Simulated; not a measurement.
# Cs2I6Re, a composed functional: a self-consistent calculation at fixed positions

Program: an electronic-structure code (development build), plane waves with its own PAW datasets. The cell is a known structure type with other elements put in, then strained and with its atoms displaced. It was generated, and needn't be a real material.

## Input

Lengths are in Å, energies in eV and positions fractional. Keys for the starting density, mixing and convergence are left out.

```yaml
crystal:
  lattice:
    - [0.051764, 5.74452, 5.725976]
    - [5.79082, 0.070939, 5.706801]
    - [5.816473, 5.750998, 0.045286]
  atoms:
    - { symbol: Cs, position: [0.274474, 0.226408, 0.264812] }
    - { symbol: Cs, position: [0.730871, 0.747689, 0.74138] }
    - { symbol: I, position: [0.725937, 0.211161, 0.20589] }
    - { symbol: I, position: [0.180036, 0.74881, 0.27844] }
    - { symbol: I, position: [0.247393, 0.735961, 0.82719] }
    - { symbol: I, position: [0.800068, 0.190441, 0.757104] }
    - { symbol: I, position: [0.220017, 0.261401, 0.770094] }
    - { symbol: I, position: [0.7455, 0.769786, 0.203912] }
    - { symbol: Re, position: [0.969667, 0.993754, 0.00323] }
kpoints:
  mp_grid: { grid: [3, 3, 3], shift: [0.5, 0.0, 0.0] }
magnetization:
  spin_polarized: false
scf:
  occupations: { method: fermi_dirac }
  lower_state_search: "off"
hamiltonian:
  pseudopotentials: { kind: paw }
  xc: { exchange: b88, correlation: pbe }
basis:
  ecutwfc: 420
```

## Result

- Free energy: -67506.8900 eV per cell, -7500.7656 eV per atom (its zero depends on the PAW datasets)
- Energy extrapolated to zero smearing: -67506.7158 eV per cell
- Valence electrons: 135
- k-points at the start of the run: 14
- Spin: not polarised

Electrons near each atom are the smooth valence density's integral over a sphere (radii in Å: Cs 1.40, I 1.40, Re 1.40). The spheres may overlap, only waves up to 11 Å⁻¹ are summed, and the values aren't ionic charges.

| Atom | Electrons |
|---|---|
| Cs 1 | 6.70 |
| Cs 2 | 6.69 |
| I 3 | 15.28 |
| I 4 | 15.14 |
| I 5 | 15.21 |
| I 6 | 15.29 |
| I 7 | 15.10 |
| I 8 | 15.21 |
| Re 9 | 13.90 |

Long-wave Fourier components of the smooth valence density, as its integral over the cell times exp(-iG·r), in electrons:

| h k l | d, Å | Re | Im |
|---|---|---|---|
| 1 1 1 | 6.678 | 30.5 | 5.15 |
| 0 0 1 | 6.608 | 27.3 | -0.67 |
| 1 0 0 | 6.599 | 22.4 | 3.11 |
| 0 1 0 | 6.569 | 22.4 | 1.99 |
| 0 1 1 | 5.777 | 30.4 | -0.45 |
| 1 0 1 | 5.712 | 26.6 | 8.81 |
| 1 1 0 | 5.693 | 25.8 | 15.9 |
| 1 1 2 | 4.089 | 2.70 | 4.97 |
| 1 2 1 | 4.064 | -1.49 | 5.77 |
| 2 1 1 | 4.055 | -7.15 | -0.37 |
| 1 0 -1 | 4.046 | -5.54 | 1.07 |
| 1 -1 0 | 4.035 | -1.99 | 10.5 |
| 0 1 -1 | 4.010 | -5.02 | 4.82 |
| 1 2 2 | 3.496 | -19.7 | -3.01 |

This state isn't known to be the ground state.
